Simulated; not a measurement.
# La6Ag4Ge6, PBE: a self-consistent calculation at fixed positions

Program: an electronic-structure code (development build), plane waves with its own PAW datasets. The cell is a known structure type with other elements put in, then strained and with its atoms displaced. It was generated, and needn't be a real material.

## Input

Lengths are in Å, energies in eV and positions fractional. Keys for the starting density, mixing and convergence are left out.

```yaml
crystal:
  lattice:
    - [0.053794, 4.191072, 0.076515]
    - [9.014906, -1.982572, -0.048821]
    - [1.556537, -0.169955, -10.130904]
  atoms:
    - { symbol: La, position: [0.359592, 0.783228, 0.491619] }
    - { symbol: La, position: [0.602082, 0.224063, 0.507534] }
    - { symbol: La, position: [0.686656, 0.37534, 0.851176] }
    - { symbol: La, position: [0.316334, 0.637625, 0.147563] }
    - { symbol: La, position: [0.465803, 0.937287, 0.826735] }
    - { symbol: La, position: [0.498146, 0.067247, 0.158715] }
    - { symbol: Ag, position: [0.774032, 0.561798, 0.593738] }
    - { symbol: Ag, position: [0.206919, 0.460759, 0.398056] }
    - { symbol: Ge, position: [0.077403, 0.150689, 0.942769] }
    - { symbol: Ge, position: [0.905114, 0.868934, 0.049394] }
    - { symbol: Ag, position: [0.336078, 0.584355, 0.864922] }
    - { symbol: Ag, position: [0.695469, 0.423074, 0.132235] }
    - { symbol: Ge, position: [0.973472, 0.942452, 0.61133] }
    - { symbol: Ge, position: [0.061661, 0.057533, 0.380834] }
    - { symbol: Ge, position: [0.098399, 0.189034, 0.712133] }
    - { symbol: Ge, position: [0.852759, 0.812915, 0.283667] }
kpoints:
  mp_grid: { grid: [5, 2, 2], shift: [0.5, 0.5, 0.0] }
magnetization:
  spin_polarized: false
scf:
  occupations: { method: fermi_dirac }
  lower_state_search: "off"
hamiltonian:
  pseudopotentials: { kind: paw }
  xc: pbe
basis:
  ecutwfc: 420
```

## Result

- Free energy: -93637.5821 eV per cell, -5852.3489 eV per atom (its zero depends on the PAW datasets)
- Energy extrapolated to zero smearing: -93637.4797 eV per cell
- Valence electrons: 226
- k-points at the start of the run: 10
- Spin: not polarised

Electrons near each atom are the smooth valence density's integral over a sphere (radii in Å: La 1.40, Ag 1.40, Ge 1.40). The spheres may overlap, only waves up to 11 Å⁻¹ are summed, and the values aren't ionic charges.

| Atom | Electrons |
|---|---|
| La 1 | 8.36 |
| La 2 | 8.30 |
| La 3 | 8.39 |
| La 4 | 8.38 |
| La 5 | 8.32 |
| La 6 | 8.33 |
| Ag 7 | 18.09 |
| Ag 8 | 18.10 |
| Ge 9 | 13.25 |
| Ge 10 | 13.21 |
| Ag 11 | 18.16 |
| Ag 12 | 18.12 |
| Ge 13 | 13.19 |
| Ge 14 | 13.16 |
| Ge 15 | 13.23 |
| Ge 16 | 13.19 |

Long-wave Fourier components of the smooth valence density, as its integral over the cell times exp(-iG·r), in electrons:

| h k l | d, Å | Re | Im |
|---|---|---|---|
| 0 0 1 | 10.124 | -4.18 | -0.05 |
| 0 1 0 | 8.932 | -5.70 | 2.27 |
| 0 1 1 | 7.276 | 9.88 | -1.75 |
| 0 1 -1 | 6.239 | -10.3 | -2.87 |
| 0 0 2 | 5.062 | 10.7 | 0.36 |
| 0 1 2 | 4.727 | 6.11 | -1.31 |
| 0 2 0 | 4.466 | 33.4 | -3.15 |
| 0 2 1 | 4.340 | 17.9 | -0.62 |
| 0 1 -2 | 4.139 | -8.70 | 2.11 |
| 1 0 0 | 4.105 | 24.4 | 0.35 |
| 1 -1 0 | 4.050 | 38.5 | 0.79 |
| 0 2 -1 | 3.872 | -32.4 | 5.31 |
| 1 -1 -1 | 3.855 | 4.77 | 1.97 |
| 1 0 -1 | 3.806 | -24.7 | 3.36 |

This state isn't known to be the ground state.
